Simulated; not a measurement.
# Ba7O8, PBE +U: a self-consistent calculation at fixed positions

Program: an electronic-structure code (development build), plane waves with its own PAW datasets. The cell is a crystal's, with a point defect. It was generated, and needn't be a real material.

## Input

Lengths are in Å, energies in eV and positions fractional. Keys for the starting density, mixing and convergence are left out.

```yaml
crystal:
  lattice:
    - [0.0, 5.56385678, 5.56385678]
    - [5.56385678, 0.0, 5.56385678]
    - [5.56385678, 5.56385678, 0.0]
  atoms:
    - { symbol: Ba, position: [0.995041748, 0.004958252, 0.504872601] }
    - { symbol: Ba, position: [0.0, 0.5, 0.0] }
    - { symbol: Ba, position: [0.995041748, 0.495127399, 0.504872601] }
    - { symbol: Ba, position: [0.504872601, 0.004958252, 0.995041748] }
    - { symbol: Ba, position: [0.5, 0.0, 0.5] }
    - { symbol: Ba, position: [0.504872601, 0.495127399, 0.995041748] }
    - { symbol: Ba, position: [0.504915613, 0.495084387, 0.504915613] }
    - { symbol: O, position: [0.25, 0.25, 0.25] }
    - { symbol: O, position: [0.252178109, 0.252178109, 0.747821891] }
    - { symbol: O, position: [0.252178109, 0.747821891, 0.252178109], spin: 1.0 }
    - { symbol: O, position: [0.252178109, 0.747821891, 0.747821891] }
    - { symbol: O, position: [0.747821891, 0.252178109, 0.252178109] }
    - { symbol: O, position: [0.747821891, 0.252178109, 0.747821891] }
    - { symbol: O, position: [0.747821891, 0.747821891, 0.252178109] }
    - { symbol: O, position: [0.75, 0.75, 0.75] }
kpoints:
  mp_grid: { grid: [3, 3, 3], shift: [0.0, 0.0, 0.0] }
magnetization:
  spin_polarized: true
scf:
  occupations: { method: fermi_dirac, width: 0.019 }
hamiltonian:
  pseudopotentials: { kind: paw }
  xc: pbe
  hubbard:
    projectors: all-electron-ortho-atomic
    sites: [{ species: O, l: p, u_eff: 8.72 }]
basis:
  ecutwfc: 420
total_charge: -1
```

## Result

- Free energy: -46177.6113 eV per cell, -3078.5074 eV per atom (its zero depends on the PAW datasets)
- Energy extrapolated to zero smearing: -46177.6113 eV per cell
- Valence electrons: 119
- k-points at the start of the run: 6
- Spin: collinear
- Total spin moment of the cell: about 1.0 μB

Electrons near each atom are the smooth valence density's integral over a sphere (radii in Å: Ba 1.40, O 0.95). The spheres may overlap, only waves up to 11 Å⁻¹ are summed, and the values aren't ionic charges. The spin moments are the program's own, from other spheres that don't overlap.

| Atom | Electrons | Spin moment, μB |
|---|---|---|
| Ba 1 | 7.38 | 0.00 |
| Ba 2 | 7.39 | 0.00 |
| Ba 3 | 7.38 | 0.00 |
| Ba 4 | 7.38 | 0.00 |
| Ba 5 | 7.39 | 0.00 |
| Ba 6 | 7.38 | 0.00 |
| Ba 7 | 7.41 | 0.01 |
| O 8 | 5.71 | 0.00 |
| O 9 | 5.68 | 0.00 |
| O 10 | 5.46 | 0.92 |
| O 11 | 5.68 | 0.00 |
| O 12 | 5.68 | 0.00 |
| O 13 | 5.70 | 0.01 |
| O 14 | 5.68 | 0.00 |
| O 15 | 5.71 | 0.00 |

Long-wave Fourier components of the smooth valence density, as its integral over the cell times exp(-iG·r), in electrons:

| h k l | d, Å | Re | Im |
|---|---|---|---|
| 0 1 0 | 6.425 | -7.87 | -1.48 |
| 1 0 0 | 6.425 | -7.87 | 1.48 |
| 0 0 1 | 6.425 | -7.87 | 1.48 |
| 1 1 1 | 6.425 | -7.87 | 1.48 |
| 0 1 1 | 5.564 | -7.13 | 0.00 |
| 1 0 1 | 5.564 | -6.22 | -0.42 |
| 1 1 0 | 5.564 | -7.13 | 0.00 |
| 1 -1 0 | 3.934 | -4.78 | -0.29 |
| 0 1 -1 | 3.934 | -4.78 | 0.29 |
| 1 0 -1 | 3.934 | -5.44 | 0.00 |
| 1 2 1 | 3.934 | -5.44 | 0.00 |
| 2 1 1 | 3.934 | -4.78 | -0.29 |
| 1 1 2 | 3.934 | -4.78 | -0.29 |
| 0 2 1 | 3.355 | -3.98 | 0.02 |

This state isn't known to be the ground state.
